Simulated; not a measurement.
# Tl4Zr2S6, a composed functional: a self-consistent calculation at fixed positions

Program: an electronic-structure code (development build), plane waves with its own PAW datasets. The cell is strained, with displaced atoms. It was generated, and needn't be a real material.

## Input

Lengths are in Å, energies in eV and positions fractional. Keys for the starting density, mixing and convergence are left out.

```yaml
crystal:
  lattice:
    - [8.045883, -0.038531, 0.04003]
    - [-0.018327, 3.616993, 0.100624]
    - [-1.307403, 0.278792, 10.428578]
  atoms:
    - { symbol: Tl, position: [0.052698, 0.244721, 0.616156] }
    - { symbol: Tl, position: [0.944262, 0.699592, 0.393699] }
    - { symbol: Tl, position: [0.785773, 0.240779, 0.963464] }
    - { symbol: Tl, position: [0.233293, 0.780075, 0.000958] }
    - { symbol: Zr, position: [0.410547, 0.23943, 0.351571] }
    - { symbol: Zr, position: [0.587112, 0.767586, 0.647107] }
    - { symbol: S, position: [0.14142, 0.280918, 0.17465] }
    - { symbol: S, position: [0.871751, 0.69753, 0.815852] }
    - { symbol: S, position: [0.423319, 0.283109, 0.801753] }
    - { symbol: S, position: [0.538658, 0.674057, 0.207687] }
    - { symbol: S, position: [0.688369, 0.177832, 0.504026] }
    - { symbol: S, position: [0.321775, 0.775322, 0.488766] }
kpoints:
  mp_grid: { grid: [3, 5, 2], shift: [0.0, 0.5, 0.5] }
magnetization:
  spin_polarized: false
scf:
  occupations: { method: fermi_dirac }
  lower_state_search: "off"
hamiltonian:
  pseudopotentials: { kind: paw }
  xc: { exchange: r2scan, correlation: pbe }
basis:
  ecutwfc: 500
```

## Result

- Free energy: -59661.1757 eV per cell, -4971.7646 eV per atom (its zero depends on the PAW datasets)
- Energy extrapolated to zero smearing: -59661.1585 eV per cell
- Valence electrons: 112
- k-points at the start of the run: 15
- Spin: not polarised

Electrons near each atom are the smooth valence density's integral over a sphere (radii in Å: Tl 1.40, Zr 1.40, S 1.32). The spheres may overlap, only waves up to 11 Å⁻¹ are summed, and the values aren't ionic charges.

| Atom | Electrons |
|---|---|
| Tl 1 | 11.21 |
| Tl 2 | 11.20 |
| Tl 3 | 11.33 |
| Tl 4 | 11.20 |
| Zr 5 | 10.03 |
| Zr 6 | 9.93 |
| S 7 | 5.30 |
| S 8 | 5.45 |
| S 9 | 5.18 |
| S 10 | 5.32 |
| S 11 | 5.62 |
| S 12 | 5.64 |

Long-wave Fourier components of the smooth valence density, as the integral over the cell of the density times exp(-iG·r), in electrons:

| h k l | d, Å | Re | Im |
|---|---|---|---|
| 0 0 1 | 10.423 | -10.8 | 2.94 |
| 1 0 0 | 7.988 | 0.52 | -1.55 |
| 1 0 -1 | 6.740 | 12.1 | -3.71 |
| 1 0 1 | 6.004 | -7.86 | 0.41 |
| 0 0 2 | 5.212 | 13.3 | 4.57 |
| 1 0 -2 | 4.624 | 14.2 | -0.19 |
| 1 0 2 | 4.145 | 4.79 | 0.43 |
| 2 0 0 | 3.994 | 3.40 | 4.13 |
| 2 0 -1 | 3.888 | -30.0 | 3.11 |
| 0 1 0 | 3.613 | -0.96 | -0.65 |
| 2 0 1 | 3.590 | -17.6 | -0.24 |
| 0 0 3 | 3.474 | 16.5 | 3.82 |
| 0 1 1 | 3.472 | 1.12 | 1.74 |
| 2 0 -2 | 3.370 | 8.91 | 4.49 |

This state isn't known to be the ground state.
